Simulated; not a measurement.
# Tm2P4Ag2, PBEsol: a self-consistent calculation at fixed positions

Program: an electronic-structure code (development build), plane waves with its own PAW datasets. The cell is a known structure type with other elements put in, then strained and with its atoms displaced. It was generated, and needn't be a real material.

## Input

Lengths are in Å, energies in eV and positions fractional. Keys for the starting density, mixing and convergence are left out.

```yaml
crystal:
  lattice:
    - [-0.039903, 3.905768, 0.069836]
    - [3.887152, -0.039903, -0.011386]
    - [1.952439, 1.756197, -9.977225]
  atoms:
    - { symbol: Tm, position: [0.12409, 0.148258, 0.746968] }
    - { symbol: Tm, position: [0.920388, 0.866274, 0.223962] }
    - { symbol: P, position: [0.370376, 0.381848, 0.315725] }
    - { symbol: P, position: [0.681597, 0.649401, 0.673029] }
    - { symbol: Ag, position: [0.745451, 0.244508, 0.485788] }
    - { symbol: Ag, position: [0.265578, 0.737572, 0.509787] }
    - { symbol: P, position: [0.539636, 0.998758, 0.995009] }
    - { symbol: P, position: [0.008814, 0.468712, 0.001981] }
kpoints:
  mp_grid: { grid: [5, 5, 2], shift: [0.5, 0.0, 0.5] }
magnetization:
  spin_polarized: false
scf:
  occupations: { method: fermi_dirac }
  lower_state_search: "off"
hamiltonian:
  pseudopotentials: { kind: paw }
  xc: pbesol
basis:
  ecutwfc: 420
```

## Result

- Free energy: -43599.8534 eV per cell, -5449.9817 eV per atom (its zero depends on the PAW datasets)
- Energy extrapolated to zero smearing: -43599.4783 eV per cell
- Valence electrons: 104
- k-points at the start of the run: 25
- Spin: not polarised

Electrons near each atom are the smooth valence density's integral over a sphere (radii in Å: Tm 1.40, P 1.39, Ag 1.40). The spheres may overlap, only waves up to 11 Å⁻¹ are summed, and the values aren't ionic charges.

| Atom | Electrons |
|---|---|
| Tm 1 | 20.90 |
| Tm 2 | 20.90 |
| P 3 | 4.56 |
| P 4 | 4.61 |
| Ag 5 | 18.31 |
| Ag 6 | 18.31 |
| P 7 | 4.21 |
| P 8 | 4.22 |

Long-wave Fourier components of the smooth valence density, as its integral over the cell times exp(-iG·r), in electrons:

| h k l | d, Å | Re | Im |
|---|---|---|---|
| 0 0 1 | 10.002 | -28.0 | -0.27 |
| 0 0 2 | 5.001 | -3.62 | -6.34 |
| 1 0 0 | 3.857 | 23.5 | -2.89 |
| 0 1 1 | 3.819 | 25.4 | 0.96 |
| 0 1 0 | 3.811 | 18.2 | -1.21 |
| 1 0 1 | 3.806 | 24.5 | -0.45 |
| 1 0 -1 | 3.422 | -13.5 | 3.82 |
| 0 1 2 | 3.365 | -9.10 | -2.43 |
| 0 1 -1 | 3.350 | -17.2 | 2.38 |
| 0 0 3 | 3.334 | -24.8 | -2.47 |
| 1 0 2 | 3.318 | -24.9 | -1.18 |
| 1 0 -2 | 2.845 | -24.1 | 9.02 |
| 0 1 3 | 2.795 | -32.5 | -6.69 |
| 1 -1 0 | 2.783 | 5.50 | -0.01 |

This state isn't known to be the ground state.
